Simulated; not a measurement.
# SeO2Nd2, PBE: a self-consistent calculation at fixed positions

Program: an electronic-structure code (development build), plane waves with its own PAW datasets. The cell is a known structure type with other elements put in, then strained and with its atoms displaced. It was generated, and needn't be a real material.

## Input

Lengths are in Å, energies in eV and positions fractional. Keys for the starting density, mixing and convergence are left out.

```yaml
crystal:
  lattice:
    - [0.079025, 3.868004, -0.097595]
    - [3.766664, 0.079025, -0.006176]
    - [1.932629, 2.128123, -5.989861]
  atoms:
    - { symbol: Se, position: [0.005877, 0.969515, 0.01058] }
    - { symbol: O, position: [0.246923, 0.701124, 0.51849] }
    - { symbol: O, position: [0.722355, 0.259046, 0.493657] }
    - { symbol: Nd, position: [0.33847, 0.35761, 0.30851], spin: 3, spin_axis: [0.29088, 0.32031, -0.90155] }
    - { symbol: Nd, position: [0.657328, 0.70073, 0.641401], spin: -3, spin_axis: [0.29088, 0.32031, -0.90155] }
kpoints:
  mp_grid: { grid: [5, 5, 3], shift: [0.5, 0.5, 0.5] }
magnetization:
  noncollinear: true
  spin_orbit: false
scf:
  occupations: { method: gaussian, width: 0.2472 }
hamiltonian:
  pseudopotentials: { kind: paw }
  xc: pbe
basis:
  ecutwfc: 420
```

## Result

- Free energy: -21273.4036 eV per cell, -4254.6807 eV per atom (its zero depends on the PAW datasets)
- Energy extrapolated to zero smearing: -21273.3383 eV per cell
- Valence electrons: 56
- k-points at the start of the run: 38
- Spin: spinor wavefunctions
- Total spin moment of the cell: about (-1.8, -1.9, 5.4) μB

Electrons near each atom are the smooth valence density's integral over a sphere (radii in Å: Se 1.40, O 0.95, Nd 1.40). The spheres may overlap, only waves up to 11 Å⁻¹ are summed, and the values aren't ionic charges. The spin moments are the program's own, under a smooth weight round each atom that overlaps its neighbours', so an atom can show some of a neighbour's spin and they needn't add up to the total.

| Atom | Electrons | Spin moment (x, y, z), μB |
|---|---|---|
| Se 1 | 15.05 | 0.01, 0.01, -0.04 |
| O 2 | 5.90 | -0.06, -0.06, 0.18 |
| O 3 | 5.90 | -0.06, -0.07, 0.18 |
| Nd 4 | 11.86 | -0.84, -0.93, 2.61 |
| Nd 5 | 12.21 | -0.79, -0.87, 2.46 |

Long-wave Fourier components of the smooth valence density, as its integral over the cell times exp(-iG·r), in electrons:

| h k l | d, Å | Re | Im |
|---|---|---|---|
| 0 0 1 | 5.932 | -7.85 | -2.28 |
| 1 0 1 | 3.729 | 6.40 | -2.51 |
| 1 0 0 | 3.618 | 2.76 | -0.63 |
| 0 1 1 | 3.590 | 4.68 | 1.82 |
| 0 1 0 | 3.586 | 2.70 | 3.50 |
| 0 0 2 | 2.966 | 13.4 | -4.15 |
| 1 0 2 | 2.836 | 20.0 | 2.13 |
| 1 1 1 | 2.753 | 13.6 | -0.80 |
| 0 1 2 | 2.729 | 21.6 | 2.12 |
| 0 1 -1 | 2.724 | 23.0 | -0.90 |
| 1 0 -1 | 2.695 | 21.5 | -1.35 |
| 1 -1 0 | 2.642 | 12.5 | 0.12 |
| 1 1 2 | 2.534 | 12.2 | 0.58 |
| 1 1 0 | 2.462 | 12.0 | 3.99 |

This state isn't known to be the ground state. An open f shell has many self-consistent states, and a run often ends in a higher one.
